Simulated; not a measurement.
# Sr2Cr2O8, a composed functional: a self-consistent calculation at fixed positions

Program: an electronic-structure code (development build), plane waves with its own PAW datasets. The cell is a slab in vacuum. It was generated, and needn't be a real material.

## Input

Lengths are in Å, energies in eV and positions fractional. Keys for the starting density, mixing and convergence are left out.

```yaml
crystal:
  lattice:
    - [4.955299, 0.0, 0.0]
    - [0.010093, -4.915956, 0.0]
    - [0.0, 0.0, 15.270822]
  atoms:
    - { symbol: Sr, position: [0.90535, 0.151859, 0.227292] }
    - { symbol: Sr, position: [0.426962, 0.169274, 0.020809] }
    - { symbol: Cr, position: [0.437129, 0.638954, 0.227959] }
    - { symbol: Cr, position: [0.88627, 0.659093, 0.026373] }
    - { symbol: O, position: [0.669704, 0.482049, 0.294203] }
    - { symbol: O, position: [0.063599, 0.888552, 0.083457] }
    - { symbol: O, position: [0.148313, 0.76912, 0.290541] }
    - { symbol: O, position: [0.814033, 0.442046, 0.097759] }
    - { symbol: O, position: [0.189438, 0.26969, 0.351636] }
    - { symbol: O, position: [0.303009, 0.40583, 0.170009] }
    - { symbol: O, position: [0.64201, 0.014158, 0.356927] }
    - { symbol: O, position: [0.542584, 0.91315, 0.171773] }
kpoints:
  mp_grid: { grid: [4, 4, 1], shift: [0.0, 0.0, 0.0] }
magnetization:
  spin_polarized: false
scf:
  occupations: { method: fermi_dirac }
  lower_state_search: "off"
hamiltonian:
  pseudopotentials: { kind: paw }
  xc: { exchange: { slater: 0.52, rpbe: 0.48 }, correlation: lyp }
basis:
  ecutwfc: 420
```

## Result

- Free energy: -18081.9259 eV per cell, -1506.8272 eV per atom (its zero depends on the PAW datasets)
- Energy extrapolated to zero smearing: -18081.6879 eV per cell
- Valence electrons: 96
- k-points at the start of the run: 10
- Spin: not polarised

Electrons near each atom are the smooth valence density's integral over a sphere (radii in Å: Sr 1.40, Cr 1.40, O 0.95). The spheres may overlap, only waves up to 11 Å⁻¹ are summed, and the values aren't ionic charges.

| Atom | Electrons |
|---|---|
| Sr 1 | 8.30 |
| Sr 2 | 8.00 |
| Cr 3 | 16.09 |
| Cr 4 | 15.09 |
| O 5 | 5.55 |
| O 6 | 5.63 |
| O 7 | 5.42 |
| O 8 | 5.76 |
| O 9 | 5.13 |
| O 10 | 5.75 |
| O 11 | 5.13 |
| O 12 | 5.68 |

Long-wave Fourier components of the smooth valence density, as the integral over the cell of the density times exp(-iG·r), in electrons:

| h k l | d, Å | Re | Im |
|---|---|---|---|
| 0 0 1 | 15.271 | 31.2 | -64.4 |
| 0 0 2 | 7.635 | -14.4 | -15.6 |
| 0 0 3 | 5.090 | 14.5 | 2.23 |
| 1 0 0 | 4.955 | -2.88 | 2.82 |
| 0 1 0 | 4.916 | -7.06 | 7.21 |
| 1 0 1 | 4.713 | 3.94 | 11.9 |
| 1 0 -1 | 4.713 | 6.83 | -1.99 |
| 0 1 1 | 4.679 | -1.16 | 13.0 |
| 0 1 -1 | 4.679 | -9.70 | 2.36 |
| 1 0 2 | 4.157 | 14.8 | 5.88 |
| 1 0 -2 | 4.157 | 11.8 | 8.86 |
| 0 1 2 | 4.133 | 9.84 | 4.08 |
| 0 1 -2 | 4.133 | -2.90 | -5.63 |
| 0 0 4 | 3.818 | 13.4 | -12.6 |

This state isn't known to be the ground state. Spin polarisation was switched off, and a magnetic state may lie much lower.
